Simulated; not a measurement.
# Rb4P6, r2SCAN: a self-consistent calculation at fixed positions

Program: an electronic-structure code (development build), plane waves with its own PAW datasets. The cell is strained, with displaced atoms. It was generated, and needn't be a real material.

## Input

Lengths are in Å, energies in eV and positions fractional. Keys for the starting density, mixing and convergence are left out.

```yaml
crystal:
  lattice:
    - [-4.794883, -0.003679, 4.452971]
    - [4.811944, 0.008173, 4.471227]
    - [0.017522, 7.271812, 4.465747]
  atoms:
    - { symbol: Rb, position: [0.711069, 0.266559, 0.991966] }
    - { symbol: Rb, position: [0.26405, 0.702341, 0.009189] }
    - { symbol: Rb, position: [0.746804, 0.216878, 0.515579] }
    - { symbol: Rb, position: [0.217343, 0.752535, 0.533302] }
    - { symbol: P, position: [0.082762, 0.125065, 0.145094] }
    - { symbol: P, position: [0.26017, 0.308375, 0.835026] }
    - { symbol: P, position: [0.858634, 0.867363, 0.853384] }
    - { symbol: P, position: [0.696713, 0.725278, 0.174337] }
    - { symbol: P, position: [0.836641, 0.831856, 0.300059] }
    - { symbol: P, position: [0.166407, 0.120001, 0.701419] }
kpoints:
  mp_grid: { grid: [3, 3, 3], shift: [0.5, 0.0, 0.0] }
magnetization:
  spin_polarized: false
scf:
  occupations: { method: fermi_dirac }
  lower_state_search: "off"
hamiltonian:
  pseudopotentials: { kind: paw }
  xc: r2scan
basis:
  ecutwfc: 500
```

## Result

- Free energy: -17671.3432 eV per cell, -1767.1343 eV per atom (its zero depends on the PAW datasets)
- Energy extrapolated to zero smearing: -17671.3396 eV per cell
- Valence electrons: 66
- k-points at the start of the run: 14
- Spin: not polarised

Electrons near each atom are the smooth valence density's integral over a sphere (radii in Å: Rb 1.40, P 1.39). The spheres may overlap, only waves up to 11 Å⁻¹ are summed, and the values aren't ionic charges.

| Atom | Electrons |
|---|---|
| Rb 1 | 7.49 |
| Rb 2 | 7.48 |
| Rb 3 | 7.47 |
| Rb 4 | 7.48 |
| P 5 | 4.75 |
| P 6 | 4.65 |
| P 7 | 4.62 |
| P 8 | 4.91 |
| P 9 | 5.15 |
| P 10 | 4.78 |

Long-wave Fourier components of the smooth valence density, as its integral over the cell times exp(-iG·r), in electrons:

| h k l | d, Å | Re | Im |
|---|---|---|---|
| 0 0 1 | 7.269 | 6.96 | 2.21 |
| 0 1 1 | 5.978 | 4.26 | -0.15 |
| 0 1 0 | 5.967 | 6.97 | 0.89 |
| 1 0 0 | 5.956 | 7.30 | 0.75 |
| 1 0 1 | 5.952 | 7.16 | 0.34 |
| 1 -1 0 | 4.803 | -4.28 | 1.65 |
| 1 1 1 | 4.462 | -4.07 | 1.22 |
| 1 -1 -1 | 4.012 | 3.24 | 3.66 |
| 1 -1 1 | 4.003 | 5.78 | -0.09 |
| 0 1 2 | 3.901 | -3.62 | -2.48 |
| 1 0 -1 | 3.893 | -8.05 | -0.32 |
| 0 1 -1 | 3.892 | -8.32 | -0.74 |
| 1 0 2 | 3.889 | -7.58 | -0.55 |
| 1 1 2 | 3.804 | 14.9 | -0.54 |

This state isn't known to be the ground state.
